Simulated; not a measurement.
# Cs2O, a composed functional: a self-consistent calculation at fixed positions

Program: an electronic-structure code (development build), plane waves with its own PAW datasets. The cell matches entry 9009127 of the Crystallography Open Database, at 1.004 times its volume per atom.

## Input

Lengths are in Å, energies in eV and positions fractional. Keys for the starting density, mixing and convergence are left out.

```yaml
crystal:
  lattice:
    - [2.13106, 3.6911, 0.0]
    - [-2.13106, 3.6911, 0.0]
    - [0.0, -2.460733, 6.339102]
  atoms:
    - { symbol: Cs, position: [0.256, 0.256, 0.768] }
    - { symbol: Cs, position: [0.744, 0.744, 0.232] }
    - { symbol: O, position: [0.0, 0.0, 0.0] }
kpoints:
  mp_grid: { grid: [3, 3, 2], shift: [0, 0, 0] }
magnetization:
  spin_polarized: false
scf:
  occupations: { method: gaussian, width: 0.149 }
hamiltonian:
  pseudopotentials: { kind: paw }
  xc: { exchange: pbe, correlation: pbe, exx: { coeff: 0.246 } }
basis:
  ecutwfc: 420
```

## Result

The hybrid ran on the mesh above. Its free energy and density were then corrected to a 5×5×3 mesh, by adding the change that a PBE run showed between the two meshes.

- Free energy: -11916.7784 eV per cell, -3972.2595 eV per atom (its zero depends on the PAW datasets)
- Valence electrons: 24
- k-points at the start of the run: 8
- Spin: not polarised

Electrons near each atom are the smooth valence density's integral over a sphere (radii in Å: Cs 1.40, O 0.95). The spheres may overlap, only waves up to 11 Å⁻¹ are summed, and the values aren't ionic charges.

| Atom | Electrons |
|---|---|
| Cs 1 | 6.71 |
| Cs 2 | 6.71 |
| O 3 | 5.56 |

Long-wave Fourier components of the smooth valence density, as its integral over the cell times exp(-iG·r), in electrons:

| h k l | d, Å | Re | Im |
|---|---|---|---|
| 0 0 1 | 6.339 | 7.62 | 0.00 |
| 0 1 0 | 3.623 | 5.03 | 0.00 |
| 1 0 0 | 3.623 | 5.03 | 0.00 |
| 1 1 -1 | 3.623 | 5.03 | 0.00 |
| 0 1 -1 | 3.441 | -2.58 | 0.00 |
| 1 0 -1 | 3.441 | -2.58 | 0.00 |
| 1 1 0 | 3.441 | -2.58 | 0.00 |
| 0 0 2 | 3.170 | -1.76 | 0.00 |
| 0 1 1 | 2.916 | 10.1 | 0.00 |
| 1 0 1 | 2.916 | 10.1 | 0.00 |
| 1 1 -2 | 2.916 | 10.1 | 0.00 |
| 0 1 -2 | 2.649 | 3.49 | 0.00 |
| 1 0 -2 | 2.649 | 3.49 | 0.00 |
| 1 1 1 | 2.649 | 3.49 | 0.00 |

This state isn't known to be the ground state.
